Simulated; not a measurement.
# C8Tb6Rh2, r2SCAN: a self-consistent calculation at fixed positions

Program: an electronic-structure code (development build), plane waves with its own PAW datasets. The cell is a known structure type with other elements put in, then strained and with its atoms displaced. It was generated, and needn't be a real material.

## Input

Lengths are in Å, energies in eV and positions fractional. Keys for the starting density, mixing and convergence are left out.

```yaml
crystal:
  lattice:
    - [6.074513, -0.000458, -0.004117]
    - [3.037757, -6.627074, 0.014092]
    - [1.611922, 0.014127, -5.882024]
  atoms:
    - { symbol: C, position: [0.295478, 0.256835, 0.922653] }
    - { symbol: C, position: [0.446653, 0.272751, 0.078607] }
    - { symbol: C, position: [0.7051, 0.738932, 0.084596] }
    - { symbol: C, position: [0.540876, 0.735024, 0.921762] }
    - { symbol: C, position: [0.052054, 0.737212, 0.417559] }
    - { symbol: C, position: [0.219646, 0.734843, 0.585108] }
    - { symbol: C, position: [0.948905, 0.248099, 0.576147] }
    - { symbol: C, position: [0.788711, 0.251819, 0.421182] }
    - { symbol: Tb, position: [0.176449, 0.622333, 0.00276] }
    - { symbol: Tb, position: [0.814026, 0.379701, 0.008069] }
    - { symbol: Tb, position: [0.303083, 0.378729, 0.500208] }
    - { symbol: Tb, position: [0.6884, 0.630177, 0.517236] }
    - { symbol: Tb, position: [0.763986, 0.002316, 0.750423] }
    - { symbol: Tb, position: [0.253477, 0.996598, 0.235045] }
    - { symbol: Rh, position: [0.27981, 0.001435, 0.731008] }
    - { symbol: Rh, position: [0.745323, 0.99835, 0.269632] }
kpoints:
  mp_grid: { grid: [4, 3, 3], shift: [0.0, 0.5, 0.0] }
magnetization:
  spin_polarized: false
scf:
  occupations: { method: fermi_dirac, width: 0.0411 }
hamiltonian:
  pseudopotentials: { kind: paw }
  xc: r2scan
basis:
  ecutwfc: 500
```

## Result

- Free energy: -74556.0261 eV per cell, -4659.7516 eV per atom (its zero depends on the PAW datasets)
- Energy extrapolated to zero smearing: -74555.9968 eV per cell
- Valence electrons: 180
- k-points at the start of the run: 19
- Spin: not polarised

Electrons near each atom are the smooth valence density's integral over a sphere (radii in Å: C 1.06, Tb 1.40, Rh 1.40). The spheres may overlap, only waves up to 11 Å⁻¹ are summed, and the values aren't ionic charges.

| Atom | Electrons |
|---|---|
| C 1 | 3.89 |
| C 2 | 3.86 |
| C 3 | 3.81 |
| C 4 | 3.82 |
| C 5 | 3.80 |
| C 6 | 3.78 |
| C 7 | 3.88 |
| C 8 | 3.90 |
| Tb 9 | 16.93 |
| Tb 10 | 16.90 |
| Tb 11 | 16.91 |
| Tb 12 | 16.91 |
| Tb 13 | 16.92 |
| Tb 14 | 16.91 |
| Rh 15 | 16.25 |
| Rh 16 | 16.25 |

Long-wave Fourier components of the smooth valence density, as its integral over the cell times exp(-iG·r), in electrons:

| h k l | d, Å | Re | Im |
|---|---|---|---|
| 0 1 0 | 6.627 | 14.5 | 0.98 |
| 0 0 1 | 5.881 | -1.94 | 0.60 |
| 1 1 0 | 5.360 | -3.83 | 0.55 |
| 1 0 0 | 5.355 | -0.54 | -0.04 |
| 1 0 1 | 4.551 | 10.6 | -2.72 |
| 1 1 1 | 4.543 | 11.8 | -2.71 |
| 0 1 -1 | 4.409 | -2.35 | -0.08 |
| 0 1 1 | 4.388 | -3.64 | -0.42 |
| 1 1 -1 | 3.558 | 5.98 | -0.14 |
| 1 0 -1 | 3.551 | 8.09 | 0.58 |
| 1 2 0 | 3.530 | 0.59 | -1.53 |
| 1 -1 0 | 3.525 | -2.22 | 1.13 |
| 0 2 0 | 3.313 | 28.5 | -0.66 |
| 1 -1 1 | 3.268 | -38.2 | -2.25 |

This state isn't known to be the ground state.
